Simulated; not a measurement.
# Br4Be2, revPBE: a self-consistent calculation at fixed positions

Program: an electronic-structure code (development build), plane waves with its own PAW datasets. The cell matches entry 1526850 of the Crystallography Open Database, at 1.048 times its volume per atom.

## Input

Lengths are in Å, energies in eV and positions fractional. Keys for the starting density, mixing and convergence are left out.

```yaml
crystal:
  lattice:
    - [0.0, 0.0, 5.629431]
    - [5.655837, 0.0, 0.0]
    - [2.827918, 5.283622, -2.814716]
  atoms:
    - { symbol: Br, position: [0.11501, 0.09919, 0.23002] }
    - { symbol: Br, position: [0.88499, 0.90081, 0.76998] }
    - { symbol: Br, position: [0.38499, 0.32921, 0.76998] }
    - { symbol: Br, position: [0.61501, 0.67079, 0.23002] }
    - { symbol: Be, position: [0.25, 0.0, 0.0] }
    - { symbol: Be, position: [0.75, 0.0, 0.0] }
kpoints:
  mp_grid: { grid: [4, 4, 4], shift: [0.0, 0.0, 0.5] }
magnetization:
  spin_polarized: false
scf:
  occupations: { method: fermi_dirac }
  lower_state_search: "off"
hamiltonian:
  pseudopotentials: { kind: paw }
  xc: revpbe
total_charge: -1
basis:
  ecutwfc: 420
```

## Result

- Free energy: -11337.0882 eV per cell, -1889.5147 eV per atom (its zero depends on the PAW datasets)
- Energy extrapolated to zero smearing: -11337.0292 eV per cell
- Valence electrons: 33
- k-points at the start of the run: 17
- Spin: not polarised

Electrons near each atom are the smooth valence density's integral over a sphere (radii in Å: Br 1.40, Be 1.31). The spheres may overlap, only waves up to 11 Å⁻¹ are summed, and the values aren't ionic charges.

| Atom | Electrons |
|---|---|
| Br 1 | 6.21 |
| Br 2 | 6.21 |
| Br 3 | 6.21 |
| Br 4 | 6.21 |
| Be 5 | 2.17 |
| Be 6 | 2.17 |

Long-wave Fourier components of the smooth valence density, as its integral over the cell times exp(-iG·r), in electrons:

| h k l | d, Å | Re | Im |
|---|---|---|---|
| 0 0 1 | 5.284 | 5.19 | 0.00 |
| 0 1 0 | 4.987 | 5.77 | 0.00 |
| 0 1 1 | 4.987 | 5.77 | 0.00 |
| 1 -1 0 | 3.184 | 12.2 | 0.00 |
| 1 1 1 | 3.184 | -12.2 | 0.00 |
| 1 1 -1 | 3.184 | 12.2 | 0.00 |
| 1 -1 -2 | 3.184 | -12.2 | 0.00 |
| 0 1 2 | 2.990 | -0.53 | 0.00 |
| 0 1 -1 | 2.990 | -0.53 | 0.00 |
| 0 2 1 | 2.828 | -8.19 | 0.00 |
| 2 0 -1 | 2.815 | 9.38 | 0.00 |
| 0 0 2 | 2.642 | -7.67 | 0.00 |
| 0 2 0 | 2.493 | -0.40 | 0.00 |
| 0 2 2 | 2.493 | -0.40 | 0.00 |

This state isn't known to be the ground state.
